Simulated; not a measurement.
# Ba2O4, r2SCAN: a self-consistent calculation at fixed positions

Program: an electronic-structure code (development build), plane waves with its own PAW datasets. The cell is strained, with displaced atoms. It was generated, and needn't be a real material.

## Input

Lengths are in Å, energies in eV and positions fractional. Keys for the starting density, mixing and convergence are left out.

```yaml
crystal:
  lattice:
    - [-1.891004, 1.873162, 3.299611]
    - [3.820315, 0.004202, 0.019043]
    - [1.899408, 5.607756, -3.28837]
  atoms:
    - { symbol: Ba, position: [0.987748, 0.991251, 0.013719] }
    - { symbol: Ba, position: [0.484302, 0.983847, 0.495567] }
    - { symbol: O, position: [0.105669, 0.399053, 0.302667] }
    - { symbol: O, position: [0.62813, 0.424947, 0.810365] }
    - { symbol: O, position: [0.370878, 0.581484, 0.208052] }
    - { symbol: O, position: [0.878963, 0.606662, 0.698124] }
kpoints:
  mp_grid: { grid: [5, 5, 3], shift: [0.5, 0.5, 0.5] }
magnetization:
  spin_polarized: false
scf:
  occupations: { method: fermi_dirac }
  lower_state_search: "off"
hamiltonian:
  pseudopotentials: { kind: paw }
  xc: r2scan
basis:
  ecutwfc: 500
```

## Result

- Free energy: -14202.1201 eV per cell, -2367.0200 eV per atom (its zero depends on the PAW datasets)
- Energy extrapolated to zero smearing: -14202.1200 eV per cell
- Valence electrons: 44
- k-points at the start of the run: 38
- Spin: not polarised

Electrons near each atom are the smooth valence density's integral over a sphere (radii in Å: Ba 1.40, O 0.95). The spheres may overlap, only waves up to 11 Å⁻¹ are summed, and the values aren't ionic charges.

| Atom | Electrons |
|---|---|
| Ba 1 | 7.43 |
| Ba 2 | 7.43 |
| O 3 | 6.33 |
| O 4 | 6.24 |
| O 5 | 6.33 |
| O 6 | 6.24 |

Long-wave Fourier components of the smooth valence density, as the integral over the cell of the density times exp(-iG·r), in electrons:

| h k l | d, Å | Re | Im |
|---|---|---|---|
| 0 0 1 | 6.503 | -0.11 | -1.05 |
| 1 0 0 | 3.803 | 0.66 | 0.27 |
| 0 1 0 | 3.322 | -7.51 | 0.95 |
| 1 0 -1 | 3.306 | 15.3 | 1.35 |
| 0 1 1 | 3.306 | -1.38 | -0.73 |
| 1 -1 -1 | 3.293 | -7.63 | -0.87 |
| 1 -1 0 | 3.286 | 0.59 | 0.02 |
| 1 0 1 | 3.260 | -8.43 | 0.56 |
| 0 0 2 | 3.252 | -6.77 | 0.43 |
| 0 1 -1 | 2.702 | 0.82 | -0.16 |
| 1 -1 -2 | 2.681 | -0.26 | 0.21 |
| 0 1 2 | 2.676 | 21.5 | -1.17 |
| 1 -1 1 | 2.670 | 21.5 | 0.13 |
| 1 0 -2 | 2.491 | -0.14 | 1.03 |

This state isn't known to be the ground state.
